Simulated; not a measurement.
# Rh2Zn5, HSE06: a self-consistent calculation at fixed positions

Program: an electronic-structure code (development build), plane waves with its own PAW datasets. The cell is a crystal's, with a point defect. It was generated, and needn't be a real material.

## Input

Lengths are in Å, energies in eV and positions fractional. Keys for the starting density, mixing and convergence are left out.

```yaml
crystal:
  lattice:
    - [3.059139, 0.011686, -0.008936]
    - [1.512892, -4.365473, 0.026139]
    - [0.023534, 0.056482, -8.117445]
  atoms:
    - { symbol: Rh, position: [0.141412, 0.626708, 0.62274] }
    - { symbol: Rh, position: [0.799449, 0.466161, 0.123778] }
    - { symbol: Zn, position: [0.479288, 0.737626, 0.37934] }
    - { symbol: Zn, position: [0.339078, 0.328004, 0.923992] }
    - { symbol: Zn, position: [0.998127, 0.937008, 0.167974] }
    - { symbol: Zn, position: [0.579511, 0.735458, 0.81329] }
    - { symbol: Zn, position: [0.364025, 0.283908, 0.331449] }
kpoints:
  mp_grid: { grid: [4, 3, 1], shift: [0, 0, 0] }
magnetization:
  spin_polarized: false
scf:
  occupations: { method: fermi_dirac }
hamiltonian:
  pseudopotentials: { kind: paw }
  xc: hse06
basis:
  ecutwfc: 420
```

## Result

The hybrid ran on the mesh above. Its free energy and density were then corrected to a 6×4×3 mesh, by adding the change that a PBE run showed between the two meshes.

- Free energy: -29401.7090 eV per cell, -4200.2441 eV per atom (its zero depends on the PAW datasets)
- Valence electrons: 94
- k-points at the start of the run: 7
- Spin: not polarised

Electrons near each atom are the smooth valence density's integral over a sphere (radii in Å: Rh 1.40, Zn 1.40). The spheres may overlap, only waves up to 11 Å⁻¹ are summed, and the values aren't ionic charges.

| Atom | Electrons |
|---|---|
| Rh 1 | 16.46 |
| Rh 2 | 16.84 |
| Zn 3 | 11.80 |
| Zn 4 | 11.64 |
| Zn 5 | 11.73 |
| Zn 6 | 11.81 |
| Zn 7 | 11.69 |

Long-wave Fourier components of the smooth valence density, as its integral over the cell times exp(-iG·r), in electrons:

| h k l | d, Å | Re | Im |
|---|---|---|---|
| 0 0 1 | 8.117 | 6.11 | -11.9 |
| 0 1 0 | 4.371 | -22.1 | 12.0 |
| 0 0 2 | 4.058 | -10.2 | -2.05 |
| 0 1 -1 | 3.871 | 10.5 | -7.12 |
| 0 1 1 | 3.826 | -12.5 | -18.4 |
| 0 1 -2 | 2.995 | -12.0 | -12.2 |
| 0 1 2 | 2.954 | 1.55 | -1.77 |
| 1 0 0 | 2.894 | -7.18 | -8.38 |
| 1 1 0 | 2.881 | -2.73 | 1.29 |
| 1 0 1 | 2.735 | 9.15 | 8.34 |
| 1 0 -1 | 2.717 | -2.10 | 14.4 |
| 1 1 1 | 2.715 | -8.70 | -13.1 |
| 1 1 -1 | 2.714 | 5.64 | 0.03 |
| 0 0 3 | 2.706 | -1.17 | -0.41 |

This state isn't known to be the ground state.
